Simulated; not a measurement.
# CoF3Nb, r2SCAN: a self-consistent calculation at fixed positions

Program: an electronic-structure code (development build), plane waves with its own PAW datasets. The cell is a known structure type with other elements put in, then strained and with its atoms displaced. It was generated, and needn't be a real material.

## Input

Lengths are in Å, energies in eV and positions fractional. Keys for the starting density, mixing and convergence are left out.

```yaml
crystal:
  lattice:
    - [3.741061, -0.04133, 0.039269]
    - [-0.04133, 3.750149, 0.06806]
    - [0.039269, 0.06806, 3.547458]
  atoms:
    - { symbol: Co, position: [0.980774, 0.994656, 0.01057] }
    - { symbol: F, position: [0.487719, 0.486801, 0.991853] }
    - { symbol: F, position: [0.989375, 0.527679, 0.492992] }
    - { symbol: F, position: [0.484321, 0.997544, 0.498724] }
    - { symbol: Nb, position: [0.493173, 0.521828, 0.503313] }
kpoints:
  mp_grid: { grid: [5, 5, 5], shift: [0.0, 0.0, 0.0] }
magnetization:
  spin_polarized: false
scf:
  occupations: { method: tetrahedron }
  lower_state_search: "off"
hamiltonian:
  pseudopotentials: { kind: paw }
  xc: r2scan
basis:
  ecutwfc: 500
```

## Result

- Free energy: -12116.3431 eV per cell, -2423.2686 eV per atom (its zero depends on the PAW datasets)
- Valence electrons: 51
- k-points at the start of the run: 63
- Spin: not polarised

Electrons near each atom are the smooth valence density's integral over a sphere (radii in Å: Co 1.39, F 0.96, Nb 1.40). The spheres may overlap, only waves up to 11 Å⁻¹ are summed, and the values aren't ionic charges.

| Atom | Electrons |
|---|---|
| Co 1 | 16.32 |
| F 2 | 7.09 |
| F 3 | 6.96 |
| F 4 | 6.97 |
| Nb 5 | 13.74 |

Long-wave Fourier components of the smooth valence density, as its integral over the cell times exp(-iG·r), in electrons:

| h k l | d, Å | Re | Im |
|---|---|---|---|
| 0 1 0 | 3.747 | -0.04 | 2.24 |
| 1 0 0 | 3.740 | -0.26 | 0.70 |
| 0 0 1 | 3.545 | -0.07 | -0.76 |
| 1 -1 0 | 2.678 | 12.9 | 0.48 |
| 0 1 1 | 2.625 | 12.6 | -2.73 |
| 1 1 0 | 2.618 | 12.5 | 2.02 |
| 1 0 1 | 2.602 | 12.6 | 0.12 |
| 1 0 -1 | 2.545 | 12.1 | 2.73 |
| 0 1 -1 | 2.528 | 12.1 | -0.71 |
| 1 1 1 | 2.149 | 18.7 | 2.58 |
| 1 -1 -1 | 2.148 | 18.7 | 1.63 |
| 1 -1 1 | 2.125 | 18.6 | 1.30 |
| 1 1 -1 | 2.065 | 18.1 | 2.76 |
| 0 2 0 | 1.874 | 23.4 | -0.80 |

This state isn't known to be the ground state.
